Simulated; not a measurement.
# W2Br11Rb4, PBE: a self-consistent calculation at fixed positions

Program: an electronic-structure code (development build), plane waves with its own PAW datasets. The cell is a crystal's, with a point defect. It was generated, and needn't be a real material.

## Input

Lengths are in Å, energies in eV and positions fractional. Keys for the starting density, mixing and convergence are left out.

```yaml
crystal:
  lattice:
    - [-5.371294, 0.00511, 5.402808]
    - [5.36127, 0.00817, 5.392785]
    - [0.003059, 10.823204, 0.01328]
  atoms:
    - { symbol: W, position: [0.003292, 0.99041, 0.012459] }
    - { symbol: W, position: [0.496872, 0.505365, 0.50552] }
    - { symbol: Br, position: [0.268651, 0.733016, 0.495828] }
    - { symbol: Br, position: [0.759507, 0.243654, 0.998632] }
    - { symbol: Br, position: [0.001448, 0.005034, 0.249759] }
    - { symbol: Br, position: [0.48095, 0.507038, 0.726806] }
    - { symbol: Br, position: [0.234166, 0.763538, 0.000754] }
    - { symbol: Br, position: [0.003868, 0.013273, 0.766024] }
    - { symbol: Br, position: [0.502492, 0.50691, 0.263761] }
    - { symbol: Br, position: [0.227638, 0.245069, 0.004248] }
    - { symbol: Br, position: [0.725559, 0.730213, 0.499837] }
    - { symbol: Br, position: [0.273326, 0.25733, 0.503575] }
    - { symbol: Br, position: [0.755385, 0.760601, 0.999982] }
    - { symbol: Rb, position: [0.991116, 0.499728, 0.260506] }
    - { symbol: Rb, position: [0.493608, 0.002227, 0.74964] }
    - { symbol: Rb, position: [8.1e-05, 0.494999, 0.747776] }
    - { symbol: Rb, position: [0.496049, 0.00088, 0.248719] }
kpoints:
  mp_grid: { grid: [3, 3, 2], shift: [0.5, 0.5, 0.0] }
magnetization:
  spin_polarized: false
scf:
  occupations: { method: fermi_dirac }
  lower_state_search: "off"
hamiltonian:
  pseudopotentials: { kind: paw }
  xc: pbe
basis:
  ecutwfc: 420
```

## Result

- Free energy: -64469.8399 eV per cell, -3792.3435 eV per atom (its zero depends on the PAW datasets)
- Energy extrapolated to zero smearing: -64469.4994 eV per cell
- Valence electrons: 141
- k-points at the start of the run: 10
- Spin: not polarised

Electrons near each atom are the smooth valence density's integral over a sphere (radii in Å: W 1.40, Br 1.40, Rb 1.40). The spheres may overlap, only waves up to 11 Å⁻¹ are summed, and the values aren't ionic charges.

| Atom | Electrons |
|---|---|
| W 1 | 12.18 |
| W 2 | 12.42 |
| Br 3 | 6.14 |
| Br 4 | 6.08 |
| Br 5 | 6.10 |
| Br 6 | 6.19 |
| Br 7 | 6.14 |
| Br 8 | 6.08 |
| Br 9 | 6.09 |
| Br 10 | 6.09 |
| Br 11 | 6.16 |
| Br 12 | 6.12 |
| Br 13 | 6.09 |
| Rb 14 | 7.43 |
| Rb 15 | 7.43 |
| Rb 16 | 7.43 |
| Rb 17 | 7.43 |

Long-wave Fourier components of the smooth valence density, as its integral over the cell times exp(-iG·r), in electrons:

| h k l | d, Å | Re | Im |
|---|---|---|---|
| 0 0 1 | 10.823 | 5.23 | -0.84 |
| 1 0 0 | 7.618 | -0.45 | -7.53 |
| 0 1 0 | 7.604 | -0.32 | 6.65 |
| 1 0 1 | 6.234 | 30.1 | 4.87 |
| 0 1 1 | 6.228 | 29.6 | -6.91 |
| 1 0 -1 | 6.226 | 27.9 | 7.19 |
| 0 1 -1 | 6.216 | 27.9 | -4.45 |
| 0 0 2 | 5.412 | 11.7 | -1.69 |
| 1 1 0 | 5.398 | 11.8 | -2.23 |
| 1 -1 0 | 5.366 | 22.5 | 1.60 |
| 1 1 1 | 4.835 | 4.17 | -0.09 |
| 1 1 -1 | 4.826 | 5.10 | 1.25 |
| 1 -1 -1 | 4.809 | -4.18 | -1.53 |
| 1 -1 1 | 4.807 | -6.76 | -2.55 |

This state isn't known to be the ground state.
